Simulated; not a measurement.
# Co4Ta2Ga2, PBE with spin-orbit coupling: a self-consistent calculation at fixed positions

Program: an electronic-structure code (development build), plane waves with its own PAW datasets. The cell is a known structure type with other elements put in, at an estimated volume. It was generated, and needn't be a real material.

## Input

Lengths are in Å, energies in eV and positions fractional. Keys for the starting density, mixing and convergence are left out.

```yaml
crystal:
  lattice:
    - [2.952864, 2.952864, 5.905728]
    - [5.905728, 2.952864, 2.952864]
    - [2.952864, 5.905728, 2.952864]
  atoms:
    - { symbol: Co, position: [0.125, 0.125, 0.125], spin: 3, spin_axis: [0.40825, 0.8165, 0.40825] }
    - { symbol: Co, position: [0.625, 0.625, 0.625], spin: 3, spin_axis: [0.40825, 0.8165, 0.40825] }
    - { symbol: Co, position: [0.375, 0.375, 0.375], spin: 3, spin_axis: [0.40825, 0.8165, 0.40825] }
    - { symbol: Co, position: [0.875, 0.875, 0.875], spin: 3, spin_axis: [0.40825, 0.8165, 0.40825] }
    - { symbol: Ta, position: [0.25, 0.25, 0.25] }
    - { symbol: Ta, position: [0.75, 0.75, 0.75] }
    - { symbol: Ga, position: [0.0, 0.0, 0.0] }
    - { symbol: Ga, position: [0.5, 0.5, 0.5] }
kpoints:
  mp_grid: { grid: [5, 5, 5], shift: [0.5, 0.5, 0.5] }
magnetization:
  noncollinear: true
  spin_orbit: true
scf:
  occupations: { method: fermi_dirac, width: 0.0549 }
hamiltonian:
  pseudopotentials: { kind: paw_fr }
  xc: pbe
basis:
  ecutwfc: 420
```

## Result

- Free energy: -47984.2451 eV per cell, -5998.0306 eV per atom (its zero depends on the PAW datasets)
- Energy extrapolated to zero smearing: -47984.2376 eV per cell
- Valence electrons: 120
- k-points at the start of the run: 39
- Spin: spinor wavefunctions
- Total spin moment of the cell: about (2.0, 2.7, 2.0) μB

Electrons near each atom are the smooth valence density's integral over a sphere (radii in Å: Co 1.39, Ta 1.40, Ga 1.40). The spheres may overlap, only waves up to 11 Å⁻¹ are summed, and the values aren't ionic charges. The spin moments are the program's own, under a smooth weight round each atom that overlaps its neighbours', so an atom can show some of a neighbour's spin and they needn't add up to the total.

| Atom | Electrons | Spin moment (x, y, z), μB |
|---|---|---|
| Co 1 | 17.18 | 0.49, 0.66, 0.49 |
| Co 2 | 17.18 | 0.49, 0.66, 0.49 |
| Co 3 | 17.18 | 0.49, 0.66, 0.49 |
| Co 4 | 17.18 | 0.49, 0.66, 0.49 |
| Ta 5 | 11.62 | 0.00, 0.00, 0.00 |
| Ta 6 | 11.62 | 0.00, 0.00, 0.00 |
| Ga 7 | 12.62 | 0.01, 0.01, 0.01 |
| Ga 8 | 12.62 | 0.01, 0.01, 0.01 |

Long-wave Fourier components of the smooth valence density, as the integral over the cell of the density times exp(-iG·r), in electrons:

| h k l | d, Å | Re | Im |
|---|---|---|---|
| 1 0 1 | 3.410 | 4.39 | 0.00 |
| 1 1 0 | 3.410 | 4.39 | 0.00 |
| 0 1 1 | 3.410 | 4.39 | 0.00 |
| 2 2 2 | 3.410 | 4.39 | 0.00 |
| 1 1 2 | 2.953 | -19.2 | 0.00 |
| 1 2 1 | 2.953 | -19.2 | 0.00 |
| 2 1 1 | 2.953 | -19.2 | 0.00 |
| 0 1 -1 | 2.088 | 61.3 | 0.00 |
| 1 0 -1 | 2.088 | 61.3 | 0.00 |
| 1 -1 0 | 2.088 | 61.3 | 0.00 |
| 3 2 3 | 2.088 | 61.3 | 0.00 |
| 3 3 2 | 2.088 | 61.3 | 0.00 |
| 2 3 3 | 2.088 | 61.3 | 0.00 |
| 0 0 2 | 1.781 | 7.33 | 0.00 |

This state isn't known to be the ground state.
